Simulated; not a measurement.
# Tm3Ag3Sn3, r2SCAN: a self-consistent calculation at fixed positions

Program: an electronic-structure code (development build), plane waves with its own PAW datasets. The cell is a known structure type with other elements put in, at an estimated volume. It was generated, and needn't be a real material.

## Input

Lengths are in Å, energies in eV and positions fractional. Keys for the starting density, mixing and convergence are left out.

```yaml
crystal:
  lattice:
    - [7.259314, 0.0, 0.0]
    - [-3.629657, 6.286751, 0.0]
    - [0.0, 0.0, 4.288673]
  atoms:
    - { symbol: Tm, position: [0.5828, 0.0, 0.0] }
    - { symbol: Tm, position: [0.4172, 0.4172, 0.0] }
    - { symbol: Tm, position: [0.0, 0.5828, 0.0] }
    - { symbol: Ag, position: [0.3333, 0.6667, 0.5] }
    - { symbol: Ag, position: [0.6667, 0.3333, 0.5] }
    - { symbol: Ag, position: [0.0, 0.0, 0.0] }
    - { symbol: Sn, position: [0.2459, 0.0, 0.5] }
    - { symbol: Sn, position: [0.7541, 0.7541, 0.5] }
    - { symbol: Sn, position: [0.0, 0.2459, 0.5] }
kpoints:
  mp_grid: { grid: [3, 3, 4], shift: [0.0, 0.0, 0.0] }
magnetization:
  spin_polarized: false
scf:
  occupations: { method: fermi_dirac }
  lower_state_search: standard
hamiltonian:
  pseudopotentials: { kind: paw }
  xc: r2scan
basis:
  ecutwfc: 500
```

## Result

- Free energy: -79697.7288 eV per cell, -8855.3032 eV per atom (its zero depends on the PAW datasets)
- Energy extrapolated to zero smearing: -79697.2509 eV per cell
- Valence electrons: 168
- k-points at the start of the run: 19 (the crystal's symmetry wasn't imposed)
- Spin: not polarised

Electrons near each atom are the smooth valence density's integral over a sphere (radii in Å: Tm 1.40, Ag 1.40, Sn 1.40). The spheres may overlap, only waves up to 11 Å⁻¹ are summed, and the values aren't ionic charges.

| Atom | Electrons |
|---|---|
| Tm 1 | 20.90 |
| Tm 2 | 20.90 |
| Tm 3 | 20.90 |
| Ag 4 | 18.30 |
| Ag 5 | 18.30 |
| Ag 6 | 18.36 |
| Sn 7 | 12.40 |
| Sn 8 | 12.40 |
| Sn 9 | 12.40 |

Long-wave Fourier components of the smooth valence density, as its integral over the cell times exp(-iG·r), in electrons:

| h k l | d, Å | Re | Im |
|---|---|---|---|
| 0 1 0 | 6.287 | -2.48 | 0.00 |
| 1 0 0 | 6.287 | -2.48 | 0.00 |
| 1 -1 0 | 6.287 | -2.49 | 0.00 |
| 0 0 1 | 4.289 | 9.08 | 0.00 |
| 1 1 0 | 3.630 | 12.4 | 13.8 |
| 1 -2 0 | 3.630 | 12.4 | 13.8 |
| 2 -1 0 | 3.630 | 12.4 | -13.8 |
| 0 1 1 | 3.543 | 5.68 | 0.00 |
| 0 1 -1 | 3.543 | 5.68 | 0.00 |
| 1 0 1 | 3.543 | 5.68 | 0.00 |
| 1 0 -1 | 3.543 | 5.68 | 0.00 |
| 1 -1 1 | 3.543 | 5.70 | 0.00 |
| 1 -1 -1 | 3.543 | 5.70 | 0.00 |
| 0 2 0 | 3.143 | 23.9 | 0.00 |

This state isn't known to be the ground state.
